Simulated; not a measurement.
# N6Cl4V2Se4, a composed functional: a self-consistent calculation at fixed positions

Program: an electronic-structure code (development build), plane waves with its own PAW datasets. The cell is disordered. It was generated, and needn't be a real material.

## Input

Lengths are in Å, energies in eV and positions fractional. Keys for the starting density, mixing and convergence are left out.

```yaml
crystal:
  lattice:
    - [6.750401, 0.786053, 0.523042]
    - [0.360058, 6.700831, 0.680356]
    - [1.272082, 0.723354, 7.467076]
  atoms:
    - { symbol: "N", position: [0.585045, 0.847559, 0.860082] }
    - { symbol: "N", position: [0.502016, 0.045758, 0.057743] }
    - { symbol: "N", position: [0.685091, 0.814241, 0.227608] }
    - { symbol: "N", position: [0.408121, 0.206948, 0.694242] }
    - { symbol: Cl, position: [0.113793, 0.22096, 0.57377] }
    - { symbol: Cl, position: [0.830724, 0.538116, 0.633391] }
    - { symbol: V, position: [0.447191, 0.476264, 0.973148] }
    - { symbol: V, position: [0.935382, 0.559058, 0.983274] }
    - { symbol: Se, position: [0.163672, 0.810283, 0.521337] }
    - { symbol: Se, position: [0.653839, 0.435691, 0.382742] }
    - { symbol: "N", position: [0.51584, 0.152663, 0.297985] }
    - { symbol: "N", position: [0.274522, 0.500193, 0.349047] }
    - { symbol: Cl, position: [0.967552, 0.996728, 0.003059] }
    - { symbol: Cl, position: [0.739873, 0.16503, 0.768307] }
    - { symbol: Se, position: [0.724437, 0.938602, 0.512079] }
    - { symbol: Se, position: [0.134971, 0.168137, 0.220372] }
kpoints:
  mp_grid: { grid: [3, 3, 3], shift: [0.5, 0.0, 0.0] }
magnetization:
  spin_polarized: false
scf:
  occupations: { method: fermi_dirac }
  lower_state_search: "off"
hamiltonian:
  pseudopotentials: { kind: paw }
  xc: { exchange: r2scan, correlation: pbesol }
basis:
  ecutwfc: 500
```

## Result

- Free energy: -34398.5801 eV per cell, -2149.9113 eV per atom (its zero depends on the PAW datasets)
- Energy extrapolated to zero smearing: -34398.3057 eV per cell
- Valence electrons: 148
- k-points at the start of the run: 14
- Spin: not polarised

Electrons near each atom are the smooth valence density's integral over a sphere (radii in Å: N 1.02, Cl 1.28, V 1.40, Se 1.40). The spheres may overlap, only waves up to 11 Å⁻¹ are summed, and the values aren't ionic charges.

| Atom | Electrons |
|---|---|
| N 1 | 4.22 |
| N 2 | 4.17 |
| N 3 | 4.17 |
| N 4 | 4.15 |
| Cl 5 | 6.07 |
| Cl 6 | 6.17 |
| V 7 | 11.25 |
| V 8 | 11.29 |
| Se 9 | 14.57 |
| Se 10 | 14.52 |
| N 11 | 4.22 |
| N 12 | 4.18 |
| Cl 13 | 6.09 |
| Cl 14 | 6.12 |
| Se 15 | 14.46 |
| Se 16 | 14.54 |

Long-wave Fourier components of the smooth valence density, as its integral over the cell times exp(-iG·r), in electrons:

| h k l | d, Å | Re | Im |
|---|---|---|---|
| 0 0 1 | 7.262 | -14.9 | -11.3 |
| 0 1 0 | 6.548 | 3.19 | -7.88 |
| 1 0 0 | 6.540 | -0.26 | 12.1 |
| 1 0 1 | 5.514 | -9.46 | -2.89 |
| 0 1 1 | 5.322 | -21.9 | -5.13 |
| 1 1 0 | 4.964 | -1.35 | 4.06 |
| 1 1 1 | 4.816 | -22.8 | -2.77 |
| 0 1 -1 | 4.505 | -1.44 | -6.80 |
| 1 0 -1 | 4.394 | 5.77 | -5.34 |
| 1 -1 0 | 4.351 | 13.9 | -8.62 |
| 1 -1 1 | 3.798 | 4.49 | -9.66 |
| 1 -1 -1 | 3.670 | 7.43 | 20.3 |
| 0 0 2 | 3.631 | 24.6 | 3.94 |
| 1 1 -1 | 3.628 | -1.12 | -2.60 |

This state isn't known to be the ground state.
